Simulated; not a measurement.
# Cr2O2S4Ho2, PBE: a self-consistent calculation at fixed positions

Program: an electronic-structure code (development build), plane waves with its own PAW datasets. The cell is a known structure type with other elements put in, then strained and with its atoms displaced. It was generated, and needn't be a real material.

## Input

Lengths are in Å, energies in eV and positions fractional. Keys for the starting density, mixing and convergence are left out.

```yaml
crystal:
  lattice:
    - [0.012763, -0.021241, 3.664099]
    - [-0.009754, -7.900641, 0.045761]
    - [5.748857, 0.016489, 1.851925]
  atoms:
    - { symbol: Cr, position: [0.496819, 0.487636, 0.00339] }
    - { symbol: Cr, position: [0.996793, 0.028603, 0.975428] }
    - { symbol: O, position: [0.849182, 0.946012, 0.332843] }
    - { symbol: O, position: [0.116355, 0.073153, 0.67459] }
    - { symbol: S, position: [0.536878, 0.81037, 0.886956] }
    - { symbol: S, position: [0.462742, 0.204654, 0.078876] }
    - { symbol: Ho, position: [0.26039, 0.804065, 0.444729] }
    - { symbol: Ho, position: [0.712206, 0.208313, 0.517396] }
    - { symbol: S, position: [0.884179, 0.518119, 0.269571] }
    - { symbol: S, position: [0.120157, 0.472185, 0.709795] }
kpoints:
  mp_grid: { grid: [5, 3, 3], shift: [0.5, 0.0, 0.5] }
magnetization:
  spin_polarized: false
scf:
  occupations: { method: fermi_dirac }
  lower_state_search: "off"
hamiltonian:
  pseudopotentials: { kind: paw }
  xc: pbe
basis:
  ecutwfc: 420
```

## Result

- Free energy: -34142.6610 eV per cell, -3414.2661 eV per atom (its zero depends on the PAW datasets)
- Energy extrapolated to zero smearing: -34141.8399 eV per cell
- Valence electrons: 106
- k-points at the start of the run: 23
- Spin: not polarised

Electrons near each atom are the smooth valence density's integral over a sphere (radii in Å: Cr 1.40, O 0.95, S 1.32, Ho 1.40). The spheres may overlap, only waves up to 11 Å⁻¹ are summed, and the values aren't ionic charges.

| Atom | Electrons |
|---|---|
| Cr 1 | 13.39 |
| Cr 2 | 13.86 |
| O 3 | 5.68 |
| O 4 | 5.73 |
| S 5 | 5.27 |
| S 6 | 5.49 |
| Ho 7 | 18.95 |
| Ho 8 | 18.97 |
| S 9 | 5.37 |
| S 10 | 5.31 |

Long-wave Fourier components of the smooth valence density, as its integral over the cell times exp(-iG·r), in electrons:

| h k l | d, Å | Re | Im |
|---|---|---|---|
| 0 1 0 | 7.900 | 14.8 | -4.87 |
| 0 0 1 | 5.742 | -9.86 | -1.70 |
| 0 1 -1 | 4.658 | -18.7 | -2.93 |
| 0 1 1 | 4.632 | -3.00 | -0.96 |
| 0 2 0 | 3.950 | 3.16 | 0.16 |
| 1 0 1 | 3.498 | -1.76 | 1.03 |
| 1 0 0 | 3.483 | 0.48 | 0.33 |
| 0 2 -1 | 3.264 | 26.9 | -5.59 |
| 0 2 1 | 3.245 | 39.8 | -0.46 |
| 1 1 1 | 3.209 | -3.64 | -3.95 |
| 1 1 0 | 3.203 | 39.7 | 0.90 |
| 1 -1 1 | 3.187 | 36.1 | 8.12 |
| 1 -1 0 | 3.172 | -4.48 | -0.53 |
| 0 0 2 | 2.871 | 33.2 | 7.94 |

This state isn't known to be the ground state.
